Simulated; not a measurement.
# W2Ni2B2, a composed functional: a self-consistent calculation at fixed positions

Program: an electronic-structure code (development build), plane waves with its own PAW datasets. The cell is a known structure type with other elements put in, at an estimated volume. It was generated, and needn't be a real material.

## Input

Lengths are in Å, energies in eV and positions fractional. Keys for the starting density, mixing and convergence are left out.

```yaml
crystal:
  lattice:
    - [3.096009, 0.0, 0.0]
    - [1.548004, -6.723636, 0.0]
    - [0.0, 0.0, -2.999694]
  atoms:
    - { symbol: W, position: [0.91002, 0.17996, 0.75] }
    - { symbol: W, position: [0.08998, 0.82004, 0.25] }
    - { symbol: Ni, position: [0.30058, 0.39884, 0.25] }
    - { symbol: Ni, position: [0.69942, 0.60116, 0.75] }
    - { symbol: B, position: [0.4645, 0.071, 0.25] }
    - { symbol: B, position: [0.5355, 0.929, 0.75] }
kpoints:
  mp_grid: { grid: [4, 2, 4], shift: [0, 0, 0] }
magnetization:
  spin_polarized: false
scf:
  occupations: { method: fermi_dirac }
hamiltonian:
  pseudopotentials: { kind: paw }
  xc: { exchange: pbe, correlation: pbe, exx: { coeff: 0.436 } }
basis:
  ecutwfc: 420
```

## Result

The hybrid ran on the mesh above. Its free energy and density were then corrected to a 6×3×6 mesh, by adding the change that a PBE run showed between the two meshes.

- Free energy: -32750.9165 eV per cell, -5458.4861 eV per atom (its zero depends on the PAW datasets)
- Valence electrons: 70
- k-points at the start of the run: 18
- Spin: not polarised

Electrons near each atom are the smooth valence density's integral over a sphere (radii in Å: W 1.40, Ni 1.38, B 1.15). The spheres may overlap, only waves up to 11 Å⁻¹ are summed, and the values aren't ionic charges.

| Atom | Electrons |
|---|---|
| W 1 | 12.82 |
| W 2 | 12.82 |
| Ni 3 | 18.11 |
| Ni 4 | 18.11 |
| B 5 | 3.63 |
| B 6 | 3.63 |

Long-wave Fourier components of the smooth valence density, as its integral over the cell times exp(-iG·r), in electrons:

| h k l | d, Å | Re | Im |
|---|---|---|---|
| 0 1 0 | 6.724 | -12.4 | 0.00 |
| 0 2 0 | 3.362 | 0.18 | 0.00 |
| 1 0 0 | 3.017 | 1.04 | 0.00 |
| 1 1 0 | 3.017 | 1.04 | 0.00 |
| 0 1 1 | 2.739 | -4.93 | 0.00 |
| 0 1 -1 | 2.739 | 4.93 | 0.00 |
| 1 2 0 | 2.547 | 17.5 | 0.00 |
| 1 -1 0 | 2.547 | 17.5 | 0.00 |
| 0 3 0 | 2.241 | -1.20 | 0.00 |
| 0 2 1 | 2.238 | 28.2 | 0.00 |
| 0 2 -1 | 2.238 | -28.2 | 0.00 |
| 1 0 1 | 2.127 | -25.8 | 0.00 |
| 1 0 -1 | 2.127 | 25.8 | 0.00 |
| 1 1 1 | 2.127 | 25.8 | 0.00 |

This state isn't known to be the ground state.
